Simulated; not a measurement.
# NH3, LC-ωPBE: a self-consistent calculation at fixed positions

Program: an electronic-structure code (development build), plane waves with its own PAW datasets. The system is an isolated atom, molecule or cluster in a periodic box.

## Input

Lengths are in Å, energies in eV and positions fractional. Keys for the starting density, mixing and convergence are left out.

```yaml
crystal:
  lattice:
    - [11.707313, 0.0, 0.0]
    - [0.0, 11.643272, 0.0]
    - [0.0, 0.0, 11.221794]
  atoms:
    - { symbol: "N", position: [0.504785834, 0.515643456, 0.479935996] }
    - { symbol: H, position: [0.55833903, 0.440939291, 0.45750049] }
    - { symbol: H, position: [0.438527276, 0.49953967, 0.524922519] }
    - { symbol: H, position: [0.561472724, 0.559060709, 0.54249951] }
kpoints:
  mp_grid: { grid: [1, 1, 1], shift: [0, 0, 0] }
magnetization:
  spin_polarized: false
scf:
  occupations: { method: fermi_dirac }
hamiltonian:
  pseudopotentials: { kind: paw }
  xc: lc_wpbe
basis:
  ecutwfc: 420
```

## Result

- Free energy: -433.3237 eV per cell, -108.3309 eV per atom (its zero depends on the PAW datasets)
- Valence electrons: 8
- k-points at the start of the run: 1
- Spin: not polarised

Electrons near each atom are the smooth valence density's integral over a sphere (radii in Å: N 1.02, H 0.66). The spheres may overlap, only waves up to 11 Å⁻¹ are summed, and the values aren't ionic charges.

| Atom | Electrons |
|---|---|
| N 1 | 5.38 |
| H 2 | 0.82 |
| H 3 | 1.11 |
| H 4 | 0.85 |

Long-wave Fourier components of the smooth valence density, as its integral over the cell times exp(-iG·r), in electrons:

| h k l | d, Å | Re | Im |
|---|---|---|---|
| 1 0 0 | 11.707 | -7.61 | 0.44 |
| 0 1 0 | 11.643 | -7.62 | 0.56 |
| 0 0 1 | 11.222 | -7.61 | -0.60 |
| 1 1 0 | 8.256 | 7.23 | -0.94 |
| 1 -1 0 | 8.256 | 7.27 | 0.14 |
| 1 0 1 | 8.101 | 7.29 | 0.17 |
| 1 0 -1 | 8.101 | 7.20 | -1.00 |
| 0 1 1 | 8.080 | 7.22 | 0.04 |
| 0 1 -1 | 8.080 | 7.28 | -1.10 |
| 1 1 1 | 6.650 | -6.91 | 0.28 |
| 1 1 -1 | 6.650 | -6.87 | 1.48 |
| 1 -1 1 | 6.650 | -6.99 | -0.66 |
| 1 -1 -1 | 6.650 | -6.86 | 0.37 |
| 2 0 0 | 5.854 | 6.56 | -0.78 |

This state isn't known to be the ground state.
